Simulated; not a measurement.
# Sc4S8Ga, PBE: a self-consistent calculation at fixed positions

Program: an electronic-structure code (development build), plane waves with its own PAW datasets. The cell is a known structure type with other elements put in, at an estimated volume. It was generated, and needn't be a real material.

## Input

Lengths are in Å, energies in eV and positions fractional. Keys for the starting density, mixing and convergence are left out.

```yaml
crystal:
  lattice:
    - [0.0, 4.902847, 4.902847]
    - [4.902847, 0.0, 4.902847]
    - [4.902847, 4.902847, 0.0]
  atoms:
    - { symbol: Sc, position: [0.603, 0.603, 0.603] }
    - { symbol: Sc, position: [0.191, 0.603, 0.603] }
    - { symbol: Sc, position: [0.603, 0.603, 0.191] }
    - { symbol: Sc, position: [0.603, 0.191, 0.603] }
    - { symbol: S, position: [0.8655, 0.8655, 0.8655] }
    - { symbol: S, position: [0.4035, 0.8655, 0.8655] }
    - { symbol: S, position: [0.8655, 0.8655, 0.4035] }
    - { symbol: S, position: [0.8655, 0.4035, 0.8655] }
    - { symbol: S, position: [0.3621, 0.3621, 0.3621] }
    - { symbol: S, position: [0.9137, 0.3621, 0.3621] }
    - { symbol: S, position: [0.3621, 0.3621, 0.9137] }
    - { symbol: S, position: [0.3621, 0.9137, 0.3621] }
    - { symbol: Ga, position: [0.0, 0.0, 0.0] }
kpoints:
  mp_grid: { grid: [3, 3, 3], shift: [0.0, 0.0, 0.0] }
magnetization:
  spin_polarized: false
scf:
  occupations: { method: fermi_dirac }
  lower_state_search: "off"
hamiltonian:
  pseudopotentials: { kind: paw }
  xc: pbe
basis:
  ecutwfc: 420
```

## Result

- Free energy: -19557.4309 eV per cell, -1504.4178 eV per atom (its zero depends on the PAW datasets)
- Energy extrapolated to zero smearing: -19557.3528 eV per cell
- Valence electrons: 105
- k-points at the start of the run: 4
- Spin: not polarised

Electrons near each atom are the smooth valence density's integral over a sphere (radii in Å: Sc 1.40, S 1.32, Ga 1.40). The spheres may overlap, only waves up to 11 Å⁻¹ are summed, and the values aren't ionic charges.

| Atom | Electrons |
|---|---|
| Sc 1 | 10.00 |
| Sc 2 | 10.00 |
| Sc 3 | 10.00 |
| Sc 4 | 10.00 |
| S 5 | 5.43 |
| S 6 | 5.43 |
| S 7 | 5.43 |
| S 8 | 5.43 |
| S 9 | 5.44 |
| S 10 | 5.44 |
| S 11 | 5.44 |
| S 12 | 5.44 |
| Ga 13 | 12.27 |

Long-wave Fourier components of the smooth valence density, as its integral over the cell times exp(-iG·r), in electrons:

| h k l | d, Å | Re | Im |
|---|---|---|---|
| 0 0 1 | 5.661 | -6.70 | 7.49 |
| 0 1 0 | 5.661 | -6.70 | 7.49 |
| 1 0 0 | 5.661 | -6.70 | 7.49 |
| 1 1 1 | 5.661 | -6.70 | -7.49 |
| 0 1 1 | 4.903 | 15.5 | 0.00 |
| 1 0 1 | 4.903 | 15.5 | 0.00 |
| 1 1 0 | 4.903 | 15.5 | 0.00 |
| 0 1 -1 | 3.467 | 12.1 | 0.00 |
| 1 0 -1 | 3.467 | 12.1 | 0.00 |
| 1 1 2 | 3.467 | 12.1 | 0.00 |
| 1 2 1 | 3.467 | 12.1 | 0.00 |
| 1 -1 0 | 3.467 | 12.1 | 0.00 |
| 2 1 1 | 3.467 | 12.1 | 0.00 |
| 0 1 2 | 2.957 | 14.7 | 8.59 |

This state isn't known to be the ground state.
